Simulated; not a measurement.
# P2TmCo2, r2SCAN +U: a self-consistent calculation at fixed positions

Program: an electronic-structure code (development build), plane waves with its own PAW datasets. The cell is a known structure type with other elements put in, then strained and with its atoms displaced. It was generated, and needn't be a real material.

## Input

Lengths are in Å, energies in eV and positions fractional. Keys for the starting density, mixing and convergence are left out.

```yaml
crystal:
  lattice:
    - [0.070988, 3.824752, 0.030042]
    - [3.568885, 0.070988, -0.012092]
    - [1.838437, 1.901904, -5.732326]
  atoms:
    - { symbol: P, position: [0.367837, 0.371348, 0.298922], spin: 0.0 }
    - { symbol: P, position: [0.570655, 0.551867, 0.74541], spin: 0.0 }
    - { symbol: Tm, position: [0.931752, 0.022564, 0.013991], spin: 2.0 }
    - { symbol: Co, position: [0.728403, 0.252679, 0.497918], spin: -3.0 }
    - { symbol: Co, position: [0.273272, 0.670197, 0.546434], spin: 3.0 }
kpoints:
  mp_grid: { grid: [5, 5, 3], shift: [0.0, 0.0, 0.5] }
magnetization:
  spin_polarized: true
scf:
  occupations: { method: methfessel_paxton, width: 0.2572 }
hamiltonian:
  pseudopotentials: { kind: paw }
  xc: r2scan
  hubbard:
    projectors: all-electron-ortho-atomic
    sites:
      - { species: Co, l: d, u_eff: 4.24 }
      - { species: Tm, l: f, u_eff: 4.52 }
basis:
  ecutwfc: 500
```

## Result

- Free energy: -24701.2433 eV per cell, -4940.2487 eV per atom (its zero depends on the PAW datasets)
- Energy extrapolated to zero smearing: -24701.2417 eV per cell
- Valence electrons: 67
- k-points at the start of the run: 38
- Spin: collinear
- Total spin moment of the cell: about 1.6 μB

Electrons near each atom are the smooth valence density's integral over a sphere (radii in Å: P 1.39, Tm 1.40, Co 1.39). The spheres may overlap, only waves up to 11 Å⁻¹ are summed, and the values aren't ionic charges. The spin moments are the program's own, from other spheres that don't overlap.

| Atom | Electrons | Spin moment, μB |
|---|---|---|
| P 1 | 5.23 | 0.00 |
| P 2 | 5.65 | -0.01 |
| Tm 3 | 20.68 | 1.75 |
| Co 4 | 17.29 | -1.64 |
| Co 5 | 17.51 | 1.47 |

Long-wave Fourier components of the smooth valence density, as its integral over the cell times exp(-iG·r), in electrons:

| h k l | d, Å | Re | Im |
|---|---|---|---|
| 0 0 1 | 5.741 | -11.5 | 2.68 |
| 1 0 0 | 3.644 | 7.68 | 6.43 |
| 1 0 1 | 3.609 | 21.8 | 4.52 |
| 0 1 1 | 3.413 | 17.4 | -3.78 |
| 0 1 0 | 3.400 | 6.02 | -5.00 |
| 0 0 2 | 2.870 | 34.5 | -8.25 |
| 1 0 -1 | 2.726 | 14.5 | 7.96 |
| 1 0 2 | 2.683 | 6.78 | 6.36 |
| 1 1 1 | 2.659 | -7.14 | 1.25 |
| 0 1 2 | 2.619 | 17.2 | -4.62 |
| 0 1 -1 | 2.600 | 24.5 | 3.32 |
| 1 -1 0 | 2.559 | -6.35 | 12.7 |
| 1 1 0 | 2.418 | 35.2 | 9.33 |
| 1 1 2 | 2.408 | 33.9 | 0.36 |

This state isn't known to be the ground state. An open f shell has many self-consistent states, and a run often ends in a higher one.
